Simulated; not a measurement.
# Ta3B4, a composed functional: a self-consistent calculation at fixed positions

Program: an electronic-structure code (development build), plane waves with its own PAW datasets. The cell is strained, with displaced atoms. It was generated, and needn't be a real material.

## Input

Lengths are in Å, energies in eV and positions fractional. Keys for the starting density, mixing and convergence are left out.

```yaml
crystal:
  lattice:
    - [-0.028534, -0.035304, 3.105197]
    - [3.306696, 0.039873, -0.029993]
    - [1.752451, 7.035976, -1.646549]
  atoms:
    - { symbol: Ta, position: [0.50964, 0.027027, 5.9e-05] }
    - { symbol: B, position: [0.356902, 0.640017, 0.742112] }
    - { symbol: B, position: [0.639692, 0.373875, 0.258848] }
    - { symbol: Ta, position: [0.150178, 0.814277, 0.352925] }
    - { symbol: Ta, position: [0.80642, 0.172899, 0.652058] }
    - { symbol: B, position: [0.962892, 0.537708, 0.900353] }
    - { symbol: B, position: [0.067671, 0.448719, 0.107955] }
kpoints:
  mp_grid: { grid: [6, 6, 3], shift: [0.0, 0.5, 0.5] }
magnetization:
  spin_polarized: false
scf:
  occupations: { method: methfessel_paxton, width: 0.0317 }
  lower_state_search: "off"
hamiltonian:
  pseudopotentials: { kind: paw }
  xc:
    exchange: { pbe: { weight: 1.0, kappa: 0.896, mu: 0.1956 } }
    correlation: pbe
basis:
  ecutwfc: 420
```

## Result

- Free energy: -30325.4366 eV per cell, -4332.2052 eV per atom (its zero depends on the PAW datasets)
- Energy extrapolated to zero smearing: -30325.4366 eV per cell
- Valence electrons: 51
- k-points at the start of the run: 54
- Spin: not polarised

Electrons near each atom are the smooth valence density's integral over a sphere (radii in Å: Ta 1.40, B 1.15). The spheres may overlap, only waves up to 11 Å⁻¹ are summed, and the values aren't ionic charges.

| Atom | Electrons |
|---|---|
| Ta 1 | 11.82 |
| B 2 | 3.24 |
| B 3 | 3.26 |
| Ta 4 | 11.53 |
| Ta 5 | 11.52 |
| B 6 | 3.80 |
| B 7 | 3.79 |

Long-wave Fourier components of the smooth valence density, as the integral over the cell of the density times exp(-iG·r), in electrons:

| h k l | d, Å | Re | Im |
|---|---|---|---|
| 0 0 1 | 6.995 | 1.80 | 0.10 |
| 0 0 2 | 3.498 | 0.50 | 0.12 |
| 0 1 1 | 3.234 | 8.79 | -1.02 |
| 0 1 0 | 3.200 | 8.06 | -1.02 |
| 1 0 -1 | 3.045 | -0.30 | 1.07 |
| 1 0 0 | 3.016 | 0.55 | 0.98 |
| 0 1 2 | 2.728 | -5.31 | -1.22 |
| 0 1 -1 | 2.667 | -5.17 | -1.81 |
| 1 0 -2 | 2.611 | -13.2 | -1.53 |
| 1 0 1 | 2.558 | -12.7 | -1.10 |
| 0 0 3 | 2.332 | 13.0 | -0.36 |
| 1 -1 -1 | 2.283 | 4.18 | 0.80 |
| 1 1 0 | 2.243 | 4.02 | 2.51 |
| 1 -1 -2 | 2.192 | -9.98 | -0.94 |

This state isn't known to be the ground state.
